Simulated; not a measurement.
# Li2Mn2O8, r2SCAN: a self-consistent calculation at fixed positions

Program: an electronic-structure code (development build), plane waves with its own PAW datasets. The cell is a known structure type with other elements put in, at an estimated volume. It was generated, and needn't be a real material.

## Input

Lengths are in Å, energies in eV and positions fractional. Keys for the starting density, mixing and convergence are left out.

```yaml
crystal:
  lattice:
    - [4.674733, 0.0, 0.0]
    - [0.0, 5.482312, 0.0]
    - [-0.238312, 0.0, 4.939708]
  atoms:
    - { symbol: Li, position: [0.0, 0.16966, 0.25] }
    - { symbol: Li, position: [0.0, 0.83034, 0.75] }
    - { symbol: Mn, position: [0.5, 0.6811, 0.25] }
    - { symbol: Mn, position: [0.5, 0.3189, 0.75] }
    - { symbol: O, position: [0.2078, 0.1056, 0.9375] }
    - { symbol: O, position: [0.7922, 0.1056, 0.5625] }
    - { symbol: O, position: [0.7922, 0.8944, 0.0625] }
    - { symbol: O, position: [0.2078, 0.8944, 0.4375] }
    - { symbol: O, position: [0.2595, 0.3712, 0.3881] }
    - { symbol: O, position: [0.7405, 0.3712, 0.1119] }
    - { symbol: O, position: [0.7405, 0.6288, 0.6119] }
    - { symbol: O, position: [0.2595, 0.6288, 0.8881] }
kpoints:
  mp_grid: { grid: [4, 4, 4], shift: [0.5, 0.5, 0.0] }
magnetization:
  spin_polarized: false
scf:
  occupations: { method: fermi_dirac }
  lower_state_search: "off"
hamiltonian:
  pseudopotentials: { kind: paw }
  xc: r2scan
basis:
  ecutwfc: 500
```

## Result

- Free energy: -12748.7896 eV per cell, -1062.3991 eV per atom (its zero depends on the PAW datasets)
- Energy extrapolated to zero smearing: -12748.6051 eV per cell
- Valence electrons: 84
- k-points at the start of the run: 16
- Spin: not polarised

Electrons near each atom are the smooth valence density's integral over a sphere (radii in Å: Li 1.40, Mn 1.40, O 0.95). The spheres may overlap, only waves up to 11 Å⁻¹ are summed, and the values aren't ionic charges.

| Atom | Electrons |
|---|---|
| Li 1 | 5.09 |
| Li 2 | 5.09 |
| Mn 3 | 14.31 |
| Mn 4 | 14.31 |
| O 5 | 5.36 |
| O 6 | 5.36 |
| O 7 | 5.36 |
| O 8 | 5.36 |
| O 9 | 5.42 |
| O 10 | 5.42 |
| O 11 | 5.42 |
| O 12 | 5.42 |

Long-wave Fourier components of the smooth valence density, as its integral over the cell times exp(-iG·r), in electrons:

| h k l | d, Å | Re | Im |
|---|---|---|---|
| 0 1 0 | 5.482 | -6.38 | 0.00 |
| 1 0 0 | 4.669 | -15.7 | 0.00 |
| 0 1 1 | 3.670 | 12.1 | 0.00 |
| 0 1 -1 | 3.670 | -12.1 | 0.00 |
| 1 1 0 | 3.555 | 16.0 | 0.00 |
| 1 -1 0 | 3.555 | 16.0 | 0.00 |
| 1 1 -1 | 2.937 | 19.9 | 0.00 |
| 1 -1 -1 | 2.937 | -19.9 | 0.00 |
| 1 1 1 | 2.836 | -19.4 | 0.00 |
| 1 -1 1 | 2.836 | 19.4 | 0.00 |
| 0 2 0 | 2.741 | -11.3 | 0.00 |
| 0 0 2 | 2.470 | -8.21 | 0.00 |
| 0 2 1 | 2.397 | -1.39 | 0.00 |
| 0 2 -1 | 2.397 | 1.39 | 0.00 |

This state isn't known to be the ground state.
